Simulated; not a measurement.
# K2SiH6, PBE: a self-consistent calculation at fixed positions

Program: an electronic-structure code (development build), plane waves with its own PAW datasets. The cell is a known structure type with other elements put in, then strained and with its atoms displaced. It was generated, and needn't be a real material.

## Input

Lengths are in Å, energies in eV and positions fractional. Keys for the starting density, mixing and convergence are left out.

```yaml
crystal:
  lattice:
    - [-0.065143, 3.786795, 3.613167]
    - [3.642465, -0.039142, 3.587166]
    - [3.783409, 3.901738, -0.180086]
  atoms:
    - { symbol: K, position: [0.267962, 0.222065, 0.25699] }
    - { symbol: K, position: [0.727557, 0.724367, 0.777844] }
    - { symbol: Si, position: [0.97696, 0.981966, 0.024108] }
    - { symbol: H, position: [0.795842, 0.198626, 0.207108] }
    - { symbol: H, position: [0.199299, 0.788466, 0.199427] }
    - { symbol: H, position: [0.196587, 0.739369, 0.842463] }
    - { symbol: H, position: [0.752203, 0.230441, 0.804653] }
    - { symbol: H, position: [0.241239, 0.157606, 0.817448] }
    - { symbol: H, position: [0.793177, 0.768668, 0.225968] }
kpoints:
  mp_grid: { grid: [4, 4, 4], shift: [0.5, 0.0, 0.0] }
magnetization:
  spin_polarized: false
scf:
  occupations: { method: fermi_dirac, width: 0.109 }
  lower_state_search: "off"
hamiltonian:
  pseudopotentials: { kind: paw }
  xc: pbe
basis:
  ecutwfc: 420
```

## Result

- Free energy: -3807.4997 eV per cell, -423.0555 eV per atom (its zero depends on the PAW datasets)
- Energy extrapolated to zero smearing: -3807.4997 eV per cell
- Valence electrons: 28
- k-points at the start of the run: 32
- Spin: not polarised

Electrons near each atom are the smooth valence density's integral over a sphere (radii in Å: K 1.40, Si 1.40, H 0.66). The spheres may overlap, only waves up to 11 Å⁻¹ are summed, and the values aren't ionic charges.

| Atom | Electrons |
|---|---|
| K 1 | 7.89 |
| K 2 | 7.90 |
| Si 3 | 4.41 |
| H 4 | 0.77 |
| H 5 | 0.76 |
| H 6 | 0.73 |
| H 7 | 0.69 |
| H 8 | 0.71 |
| H 9 | 0.78 |

Long-wave Fourier components of the smooth valence density, as its integral over the cell times exp(-iG·r), in electrons:

| h k l | d, Å | Re | Im |
|---|---|---|---|
| 0 0 1 | 4.516 | 4.98 | -0.60 |
| 1 0 0 | 4.339 | 1.61 | 0.25 |
| 0 1 0 | 4.292 | 3.34 | 0.42 |
| 1 1 1 | 4.232 | 4.13 | 0.31 |
| 1 0 1 | 3.861 | -8.41 | 0.28 |
| 0 1 1 | 3.741 | -8.20 | -0.80 |
| 1 1 0 | 3.684 | -8.05 | -1.33 |
| 0 1 -1 | 2.720 | 8.52 | 2.87 |
| 1 1 2 | 2.711 | 9.07 | -0.59 |
| 1 0 -1 | 2.700 | 8.65 | 1.35 |
| 1 -1 0 | 2.662 | 8.24 | -1.87 |
| 2 1 1 | 2.614 | 8.15 | 0.88 |
| 1 2 1 | 2.556 | 7.89 | 1.65 |
| 1 0 2 | 2.363 | 0.49 | -0.56 |

This state isn't known to be the ground state.
